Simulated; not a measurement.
# Sm2Cs2Se6Zn2, PBE: a self-consistent calculation at fixed positions

Program: an electronic-structure code (development build), plane waves with its own PAW datasets. The cell is strained, with displaced atoms. It was generated, and needn't be a real material.

## Input

Lengths are in Å, energies in eV and positions fractional. Keys for the starting density, mixing and convergence are left out.

```yaml
crystal:
  lattice:
    - [3.894069, -0.007043, 0.002598]
    - [1.960264, -7.840683, 0.096875]
    - [-0.006879, 0.134715, -11.696302]
  atoms:
    - { symbol: Sm, position: [0.991149, 0.979312, 0.972837] }
    - { symbol: Sm, position: [0.982957, 0.010637, 0.505016] }
    - { symbol: Cs, position: [0.671609, 0.518319, 0.741996] }
    - { symbol: Cs, position: [0.284584, 0.465178, 0.261521] }
    - { symbol: Se, position: [0.443814, 0.215476, 0.931364] }
    - { symbol: Se, position: [0.661451, 0.746776, 0.442196] }
    - { symbol: Se, position: [0.630538, 0.777867, 0.08182] }
    - { symbol: Se, position: [0.368488, 0.235663, 0.549002] }
    - { symbol: Se, position: [0.090281, 0.903683, 0.75146] }
    - { symbol: Se, position: [0.98547, 0.095243, 0.285069] }
    - { symbol: Zn, position: [0.469081, 0.082821, 0.748366] }
    - { symbol: Zn, position: [0.509305, 0.925396, 0.245587] }
kpoints:
  mp_grid: { grid: [5, 3, 2], shift: [0.0, 0.0, 0.5] }
magnetization:
  spin_polarized: false
scf:
  occupations: { method: fermi_dirac }
  lower_state_search: "off"
hamiltonian:
  pseudopotentials: { kind: paw }
  xc: pbe
basis:
  ecutwfc: 420
```

## Result

- Free energy: -67287.9877 eV per cell, -5607.3323 eV per atom (its zero depends on the PAW datasets)
- Energy extrapolated to zero smearing: -67287.1946 eV per cell
- Valence electrons: 170
- k-points at the start of the run: 15
- Spin: not polarised

Electrons near each atom are the smooth valence density's integral over a sphere (radii in Å: Sm 1.40, Cs 1.40, Se 1.40, Zn 1.40). The spheres may overlap, only waves up to 11 Å⁻¹ are summed, and the values aren't ionic charges.

| Atom | Electrons |
|---|---|
| Sm 1 | 13.89 |
| Sm 2 | 13.85 |
| Cs 3 | 6.70 |
| Cs 4 | 6.71 |
| Se 5 | 15.22 |
| Se 6 | 15.01 |
| Se 7 | 15.23 |
| Se 8 | 15.15 |
| Se 9 | 15.28 |
| Se 10 | 15.27 |
| Zn 11 | 11.48 |
| Zn 12 | 11.60 |

Long-wave Fourier components of the smooth valence density, as the integral over the cell of the density times exp(-iG·r), in electrons:

| h k l | d, Å | Re | Im |
|---|---|---|---|
| 0 0 1 | 11.694 | -6.02 | 1.41 |
| 0 1 0 | 7.835 | 65.2 | -0.07 |
| 0 1 -1 | 6.582 | -11.9 | 1.37 |
| 0 1 1 | 6.439 | 16.5 | 7.63 |
| 0 0 2 | 5.847 | 3.41 | 9.32 |
| 0 1 -2 | 4.740 | -8.94 | -8.34 |
| 0 1 2 | 4.634 | 6.18 | 4.98 |
| 0 2 0 | 3.918 | 0.57 | -2.04 |
| 0 0 3 | 3.898 | -2.44 | 2.02 |
| 1 1 0 | 3.782 | -9.20 | 0.83 |
| 1 0 0 | 3.776 | -12.9 | 0.74 |
| 0 2 -1 | 3.742 | 1.33 | 5.25 |
| 0 2 1 | 3.689 | 0.98 | 11.6 |
| 1 1 -1 | 3.606 | 18.5 | -2.80 |

This state isn't known to be the ground state. Spin polarisation was switched off, and a magnetic state may lie much lower.
